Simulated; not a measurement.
# Fe2Ti4O10, PBE +U: a self-consistent calculation at fixed positions

Program: an electronic-structure code (development build), plane waves with its own PAW datasets. The cell matches entry 2002318 of the Crystallography Open Database, at 0.969 times its volume per atom.

## Input

Lengths are in Å, energies in eV and positions fractional. Keys for the starting density, mixing and convergence are left out.

```yaml
crystal:
  lattice:
    - [1.85836073, 4.85469529, 0.0]
    - [1.85836073, -4.85469529, 0.0]
    - [0.0, 0.0, -9.98745201]
  atoms:
    - { symbol: Fe, position: [0.1928, 0.8072, 0.75] }
    - { symbol: Fe, position: [0.8072, 0.1928, 0.25] }
    - { symbol: Ti, position: [0.1342, 0.8658, 0.4345] }
    - { symbol: Ti, position: [0.8658, 0.1342, 0.9345] }
    - { symbol: Ti, position: [0.8658, 0.1342, 0.5655] }
    - { symbol: Ti, position: [0.1342, 0.8658, 0.0655] }
    - { symbol: O, position: [0.7838, 0.2162, 0.75] }
    - { symbol: O, position: [0.2162, 0.7838, 0.25] }
    - { symbol: O, position: [0.0456, 0.9544, 0.8864] }
    - { symbol: O, position: [0.9544, 0.0456, 0.3864] }
    - { symbol: O, position: [0.9544, 0.0456, 0.1136] }
    - { symbol: O, position: [0.0456, 0.9544, 0.6136] }
    - { symbol: O, position: [0.3148, 0.6852, 0.9388] }
    - { symbol: O, position: [0.6852, 0.3148, 0.4388] }
    - { symbol: O, position: [0.6852, 0.3148, 0.0612] }
    - { symbol: O, position: [0.3148, 0.6852, 0.5612] }
kpoints:
  mp_grid: { grid: [5, 5, 2], shift: [0.5, 0.5, 0.5] }
magnetization:
  spin_polarized: true
scf:
  occupations: { method: fermi_dirac }
hamiltonian:
  pseudopotentials: { kind: paw }
  xc: pbe
  hubbard:
    projectors: all-electron-ortho-atomic
    sites: [{ species: Fe, l: d, u_eff: 1.54 }]
total_charge: -2
basis:
  ecutwfc: 420
```

## Result

- Free energy: -24625.5477 eV per cell, -1539.0967 eV per atom (its zero depends on the PAW datasets)
- Energy extrapolated to zero smearing: -24625.4067 eV per cell
- Valence electrons: 142
- k-points at the start of the run: 9
- Spin: collinear
- Total spin moment of the cell: about 6.5 μB

Electrons near each atom are the smooth valence density's integral over a sphere (radii in Å: Fe 1.40, Ti 1.40, O 0.95). The spheres may overlap, only waves up to 11 Å⁻¹ are summed, and the values aren't ionic charges. The spin moments are the program's own, from other spheres that don't overlap.

| Atom | Electrons | Spin moment, μB |
|---|---|---|
| Fe 1 | 15.92 | 3.03 |
| Fe 2 | 15.92 | 3.03 |
| Ti 3 | 12.30 | -0.12 |
| Ti 4 | 12.30 | -0.12 |
| Ti 5 | 12.30 | -0.12 |
| Ti 6 | 12.30 | -0.12 |
| O 7 | 5.80 | 0.07 |
| O 8 | 5.80 | 0.07 |
| O 9 | 5.83 | 0.04 |
| O 10 | 5.83 | 0.04 |
| O 11 | 5.83 | 0.04 |
| O 12 | 5.83 | 0.04 |
| O 13 | 5.83 | 0.03 |
| O 14 | 5.83 | 0.03 |
| O 15 | 5.83 | 0.03 |
| O 16 | 5.83 | 0.03 |

Long-wave Fourier components of the smooth valence density, as its integral over the cell times exp(-iG·r), in electrons:

| h k l | d, Å | Re | Im |
|---|---|---|---|
| 0 0 2 | 4.994 | 6.38 | 0.00 |
| 1 -1 0 | 4.855 | -31.6 | 0.00 |
| 1 -1 1 | 4.366 | 0.49 | 0.00 |
| 1 -1 -1 | 4.366 | -0.49 | 0.00 |
| 1 -1 2 | 3.481 | 17.6 | 0.00 |
| 1 -1 -2 | 3.481 | 17.6 | 0.00 |
| 0 1 0 | 3.471 | 43.0 | 0.00 |
| 1 0 0 | 3.471 | 43.0 | 0.00 |
| 0 1 1 | 3.279 | -13.8 | 0.00 |
| 0 1 -1 | 3.279 | 13.8 | 0.00 |
| 1 0 1 | 3.279 | 13.8 | 0.00 |
| 1 0 -1 | 3.279 | -13.8 | 0.00 |
| 0 1 2 | 2.850 | 0.33 | 0.00 |
| 0 1 -2 | 2.850 | 0.33 | 0.00 |

This state isn't known to be the ground state.
